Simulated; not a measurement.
# N5P3, PBE: a self-consistent calculation at fixed positions

Program: an electronic-structure code (development build), plane waves with its own PAW datasets. The cell is strained, with displaced atoms. It was generated, and needn't be a real material.

## Input

Lengths are in Å, energies in eV and positions fractional. Keys for the starting density, mixing and convergence are left out.

```yaml
crystal:
  lattice:
    - [-0.010132, 2.6026, -0.057293]
    - [-0.062032, -0.096478, 4.303403]
    - [6.529508, 1.324585, -2.271078]
  atoms:
    - { symbol: "N", position: [0.104111, 0.969746, 0.793612] }
    - { symbol: "N", position: [0.88083, 0.18291, 0.202406] }
    - { symbol: "N", position: [0.538979, 0.538572, 0.007273] }
    - { symbol: P, position: [0.652808, 0.775846, 0.645401] }
    - { symbol: P, position: [0.338006, 0.121808, 0.368932] }
    - { symbol: P, position: [0.939864, 0.341411, 0.015592] }
    - { symbol: "N", position: [0.774754, 0.937504, 0.451163] }
    - { symbol: "N", position: [0.224513, 0.50518, 0.551241] }
kpoints:
  mp_grid: { grid: [7, 5, 3], shift: [0.5, 0.5, 0.0] }
magnetization:
  spin_polarized: false
scf:
  occupations: { method: fermi_dirac, width: 0.0816 }
  lower_state_search: "off"
hamiltonian:
  pseudopotentials: { kind: paw }
  xc: pbe
basis:
  ecutwfc: 420
```

## Result

- Free energy: -4186.3683 eV per cell, -523.2960 eV per atom (its zero depends on the PAW datasets)
- Energy extrapolated to zero smearing: -4186.3683 eV per cell
- Valence electrons: 40
- k-points at the start of the run: 53
- Spin: not polarised

Electrons near each atom are the smooth valence density's integral over a sphere (radii in Å: N 1.02, P 1.39). The spheres may overlap, only waves up to 11 Å⁻¹ are summed, and the values aren't ionic charges.

| Atom | Electrons |
|---|---|
| N 1 | 5.41 |
| N 2 | 5.34 |
| N 3 | 5.50 |
| P 4 | 7.81 |
| P 5 | 7.22 |
| P 6 | 7.89 |
| N 7 | 5.44 |
| N 8 | 5.47 |

Long-wave Fourier components of the smooth valence density, as its integral over the cell times exp(-iG·r), in electrons:

| h k l | d, Å | Re | Im |
|---|---|---|---|
| 0 0 1 | 6.501 | -2.67 | -0.26 |
| 0 1 -1 | 4.117 | 2.35 | -3.15 |
| 0 1 0 | 4.047 | 2.18 | -1.65 |
| 0 0 2 | 3.251 | 4.65 | -0.92 |
| 0 1 -2 | 3.097 | -8.52 | -3.94 |
| 0 1 1 | 3.010 | -9.00 | -3.29 |
| 1 0 0 | 2.554 | 2.45 | 1.40 |
| 1 0 1 | 2.546 | 3.57 | 1.59 |
| 1 -1 1 | 2.270 | 4.37 | -1.93 |
| 0 1 -3 | 2.254 | -6.97 | 6.11 |
| 1 0 -1 | 2.239 | -5.18 | 0.87 |
| 1 0 2 | 2.221 | -4.53 | 0.90 |
| 0 1 2 | 2.197 | -6.98 | 6.44 |
| 1 1 0 | 2.183 | 4.74 | 0.70 |

This state isn't known to be the ground state.
